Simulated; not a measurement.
# Pt2Tl4, PBE with spin-orbit coupling: a self-consistent calculation at fixed positions

Program: an electronic-structure code (development build), plane waves with its own PAW datasets. The cell is a known structure type with other elements put in, at an estimated volume. It was generated, and needn't be a real material.

## Input

Lengths are in Å, energies in eV and positions fractional. Keys for the starting density, mixing and convergence are left out.

```yaml
crystal:
  lattice:
    - [0.0, 0.0, 5.483112]
    - [3.554232, -3.554232, 2.741556]
    - [3.554232, 3.554232, -2.741556]
  atoms:
    - { symbol: Pt, position: [0.25, 0.0, 0.0] }
    - { symbol: Pt, position: [0.75, 0.0, 0.0] }
    - { symbol: Tl, position: [0.66, 0.5, 0.82] }
    - { symbol: Tl, position: [0.16, 0.18, 0.5] }
    - { symbol: Tl, position: [0.34, 0.5, 0.18] }
    - { symbol: Tl, position: [0.84, 0.82, 0.5] }
kpoints:
  mp_grid: { grid: [4, 4, 4], shift: [0.0, 0.0, 0.0] }
magnetization:
  noncollinear: true
  spin_orbit: true
scf:
  occupations: { method: fermi_dirac }
hamiltonian:
  pseudopotentials: { kind: paw_fr }
  xc: pbe
basis:
  ecutwfc: 420
```

## Result

- Free energy: -71035.1923 eV per cell, -11839.1987 eV per atom (its zero depends on the PAW datasets)
- Energy extrapolated to zero smearing: -71035.1325 eV per cell
- Valence electrons: 88
- k-points at the start of the run: 64 (the crystal's symmetry wasn't imposed)
- Spin: spinor wavefunctions, with every site's spin moment under 0.01 μB

Electrons near each atom are the smooth valence density's integral over a sphere (radii in Å: Pt 1.40, Tl 1.40). The spheres may overlap, only waves up to 11 Å⁻¹ are summed, and the values aren't ionic charges.

| Atom | Electrons |
|---|---|
| Pt 1 | 16.89 |
| Pt 2 | 16.89 |
| Tl 3 | 11.29 |
| Tl 4 | 11.29 |
| Tl 5 | 11.29 |
| Tl 6 | 11.29 |

Long-wave Fourier components of the smooth valence density, as its integral over the cell times exp(-iG·r), in electrons:

| h k l | d, Å | Re | Im |
|---|---|---|---|
| 0 0 1 | 5.026 | 18.2 | 0.00 |
| 0 1 0 | 5.026 | 18.2 | 0.00 |
| 0 1 1 | 3.554 | 11.2 | 0.00 |
| 0 1 -1 | 3.554 | 11.2 | 0.00 |
| 1 2 0 | 2.750 | -19.1 | 0.00 |
| 1 0 1 | 2.750 | -19.1 | 0.00 |
| 1 0 -2 | 2.750 | 19.1 | 0.00 |
| 1 1 1 | 2.750 | 19.1 | 0.00 |
| 1 1 -2 | 2.750 | -19.1 | 0.00 |
| 1 2 -1 | 2.750 | 19.1 | 0.00 |
| 1 -1 0 | 2.750 | 19.1 | 0.00 |
| 1 -1 -1 | 2.750 | -19.1 | 0.00 |
| 2 1 -1 | 2.742 | 5.05 | 0.00 |
| 0 0 2 | 2.513 | 21.7 | 0.00 |

This state isn't known to be the ground state.
